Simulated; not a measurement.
# Sc3SnB, PBE: a self-consistent calculation at fixed positions

Program: an electronic-structure code (development build), plane waves with its own PAW datasets. The cell is strained, with displaced atoms. It was generated, and needn't be a real material.

## Input

Lengths are in Å, energies in eV and positions fractional. Keys for the starting density, mixing and convergence are left out.

```yaml
crystal:
  lattice:
    - [4.756725, 0.047053, 0.033041]
    - [0.047053, 4.500808, 0.027402]
    - [0.033041, 0.027402, 4.86281]
  atoms:
    - { symbol: Sc, position: [0.01134, 0.477389, 0.520958] }
    - { symbol: Sc, position: [0.575949, 0.919707, 0.495057] }
    - { symbol: Sc, position: [0.521939, 0.559875, 0.953846] }
    - { symbol: Sn, position: [0.062815, 0.016163, 0.974609] }
    - { symbol: B, position: [0.488359, 0.509638, 0.54308] }
kpoints:
  mp_grid: { grid: [4, 4, 4], shift: [0.5, 0.0, 0.0] }
magnetization:
  spin_polarized: false
scf:
  occupations: { method: fermi_dirac }
  lower_state_search: "off"
hamiltonian:
  pseudopotentials: { kind: paw }
  xc: pbe
basis:
  ecutwfc: 420
```

## Result

- Free energy: -12588.0822 eV per cell, -2517.6164 eV per atom (its zero depends on the PAW datasets)
- Energy extrapolated to zero smearing: -12588.0568 eV per cell
- Valence electrons: 50
- k-points at the start of the run: 32
- Spin: not polarised

Electrons near each atom are the smooth valence density's integral over a sphere (radii in Å: Sc 1.40, Sn 1.40, B 1.15). The spheres may overlap, only waves up to 11 Å⁻¹ are summed, and the values aren't ionic charges.

| Atom | Electrons |
|---|---|
| Sc 1 | 9.58 |
| Sc 2 | 9.90 |
| Sc 3 | 9.75 |
| Sn 4 | 12.28 |
| B 5 | 3.15 |

Long-wave Fourier components of the smooth valence density, as its integral over the cell times exp(-iG·r), in electrons:

| h k l | d, Å | Re | Im |
|---|---|---|---|
| 0 0 1 | 4.862 | -0.23 | 5.81 |
| 1 0 0 | 4.756 | 0.23 | 0.06 |
| 0 1 0 | 4.500 | -0.32 | 5.01 |
| 1 0 1 | 3.423 | 3.28 | -5.22 |
| 1 0 -1 | 3.377 | 2.31 | -5.04 |
| 0 1 1 | 3.322 | 4.73 | -3.02 |
| 1 1 0 | 3.302 | 1.95 | -8.30 |
| 0 1 -1 | 3.284 | 5.41 | 1.01 |
| 1 -1 0 | 3.236 | 6.35 | 6.35 |
| 1 1 1 | 2.755 | 23.3 | -3.41 |
| 1 1 -1 | 2.709 | 20.0 | -7.85 |
| 1 -1 1 | 2.695 | 19.7 | -4.53 |
| 1 -1 -1 | 2.693 | 19.9 | -9.43 |
| 0 0 2 | 2.431 | 21.5 | 3.18 |

This state isn't known to be the ground state.
